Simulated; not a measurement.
# Mg4Li4N4, r2SCAN: a self-consistent calculation at fixed positions

Program: an electronic-structure code (development build), plane waves with its own PAW datasets. The cell is a slab in vacuum. It was generated, and needn't be a real material.

## Input

Lengths are in Å, energies in eV and positions fractional. Keys for the starting density, mixing and convergence are left out.

```yaml
crystal:
  lattice:
    - [3.492507, 0.0, 0.0]
    - [-0.248262, 8.634598, 0.0]
    - [0.0, 0.0, 20.28867281]
  atoms:
    - { symbol: Mg, position: [0.231256, 0.99419, 0.48640744] }
    - { symbol: Mg, position: [0.74028, 0.697216, 0.42724753] }
    - { symbol: Mg, position: [0.227296, 0.487964, 0.47280666] }
    - { symbol: Mg, position: [0.754067, 0.18215, 0.41895298] }
    - { symbol: Li, position: [0.249793, 0.214393, 0.56880343] }
    - { symbol: Li, position: [0.743686, 0.832175, 0.5353242] }
    - { symbol: Li, position: [0.232523, 0.689123, 0.5563904] }
    - { symbol: Li, position: [0.732196, 0.320364, 0.52940763] }
    - { symbol: "N", position: [0.247561, 0.937123, 0.58104702] }
    - { symbol: "N", position: [0.753453, 0.938296, 0.42607047] }
    - { symbol: "N", position: [0.225393, 0.248361, 0.47102256] }
    - { symbol: "N", position: [0.730504, 0.592408, 0.52517646] }
kpoints:
  mp_grid: { grid: [5, 2, 1], shift: [0.0, 0.5, 0.0] }
magnetization:
  spin_polarized: false
scf:
  occupations: { method: gaussian, width: 0.2573 }
  lower_state_search: "off"
hamiltonian:
  pseudopotentials: { kind: paw }
  xc: r2scan
efield:
  axis: 3
  dipole_correction: true
  amplitude: 0.274
basis:
  ecutwfc: 500
```

## Result

- Free energy: -10064.4504 eV per cell, -838.7042 eV per atom (its zero depends on the PAW datasets)
- Energy extrapolated to zero smearing: -10064.3769 eV per cell
- Valence electrons: 72
- k-points at the start of the run: 5
- Spin: not polarised

Electrons near each atom are the smooth valence density's integral over a sphere (radii in Å: Mg 1.40, Li 1.40, N 1.02). The spheres may overlap, only waves up to 11 Å⁻¹ are summed, and the values aren't ionic charges.

| Atom | Electrons |
|---|---|
| Mg 1 | 9.63 |
| Mg 2 | 9.16 |
| Mg 3 | 9.36 |
| Mg 4 | 9.28 |
| Li 5 | 2.85 |
| Li 6 | 3.30 |
| Li 7 | 3.26 |
| Li 8 | 3.01 |
| N 9 | 4.54 |
| N 10 | 4.74 |
| N 11 | 4.89 |
| N 12 | 4.76 |

Long-wave Fourier components of the smooth valence density, as its integral over the cell times exp(-iG·r), in electrons:

| h k l | d, Å | Re | Im |
|---|---|---|---|
| 0 0 1 | 20.289 | -66.9 | -8.22 |
| 0 0 2 | 10.144 | 53.2 | 14.4 |
| 0 1 0 | 8.635 | 5.91 | 1.67 |
| 0 1 1 | 7.945 | -6.33 | -1.56 |
| 0 1 -1 | 7.945 | -3.07 | -1.22 |
| 0 0 3 | 6.763 | -34.7 | -17.3 |
| 0 1 2 | 6.575 | 4.48 | 1.04 |
| 0 1 -2 | 6.575 | -1.41 | 0.25 |
| 0 1 3 | 5.324 | -1.32 | -0.30 |
| 0 1 -3 | 5.324 | 6.17 | 0.96 |
| 0 0 4 | 5.072 | 16.0 | 16.8 |
| 0 1 4 | 4.373 | -1.76 | -0.55 |
| 0 1 -4 | 4.373 | -9.73 | -2.05 |
| 0 2 0 | 4.317 | 2.45 | -5.98 |

This state isn't known to be the ground state.
